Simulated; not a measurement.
# HfSi2, LDA: a self-consistent calculation at fixed positions

Program: an electronic-structure code (development build), plane waves with its own PAW datasets. The cell is a known structure type with other elements put in, at an estimated volume. It was generated, and needn't be a real material.

## Input

Lengths are in Å, energies in eV and positions fractional. Keys for the starting density, mixing and convergence are left out.

```yaml
crystal:
  lattice:
    - [3.632032, 0.0, 0.0]
    - [-1.816016, 3.145432, 0.0]
    - [0.0, 0.0, 4.025309]
  atoms:
    - { symbol: Hf, position: [0.0, 0.0, 0.0] }
    - { symbol: Si, position: [0.3333, 0.6667, 0.5] }
    - { symbol: Si, position: [0.6666, 0.3333, 0.5] }
kpoints:
  mp_grid: { grid: [6, 6, 5], shift: [0.0, 0.0, 0.0] }
magnetization:
  spin_polarized: false
scf:
  occupations: { method: tetrahedron }
  lower_state_search: "off"
hamiltonian:
  pseudopotentials: { kind: paw }
  xc: lda
basis:
  ecutwfc: 420
```

## Result

- Free energy: -16693.7066 eV per cell, -5564.5689 eV per atom (its zero depends on the PAW datasets)
- Valence electrons: 34
- k-points at the start of the run: 39
- Spin: not polarised

Electrons near each atom are the smooth valence density's integral over a sphere (radii in Å: Hf 1.40, Si 1.40). The spheres may overlap, only waves up to 11 Å⁻¹ are summed, and the values aren't ionic charges.

| Atom | Electrons |
|---|---|
| Hf 1 | 24.05 |
| Si 2 | 4.36 |
| Si 3 | 4.36 |

Long-wave Fourier components of the smooth valence density, as its integral over the cell times exp(-iG·r), in electrons:

| h k l | d, Å | Re | Im |
|---|---|---|---|
| 0 0 1 | 4.025 | 16.3 | 0.00 |
| 0 1 0 | 3.145 | 16.6 | 0.00 |
| 1 0 0 | 3.145 | 16.6 | 0.00 |
| 1 -1 0 | 3.145 | 16.6 | 0.00 |
| 0 1 1 | 2.478 | 15.6 | 0.00 |
| 0 1 -1 | 2.478 | 15.6 | 0.00 |
| 1 0 1 | 2.478 | 15.6 | 0.00 |
| 1 0 -1 | 2.478 | 15.6 | 0.00 |
| 1 -1 1 | 2.478 | 15.6 | 0.00 |
| 1 -1 -1 | 2.478 | 15.6 | 0.00 |
| 0 0 2 | 2.013 | 12.4 | 0.00 |
| 1 1 0 | 1.816 | 10.5 | 0.00 |
| 1 -2 0 | 1.816 | 10.5 | 0.00 |
| 2 -1 0 | 1.816 | 10.5 | 0.00 |

This state isn't known to be the ground state.
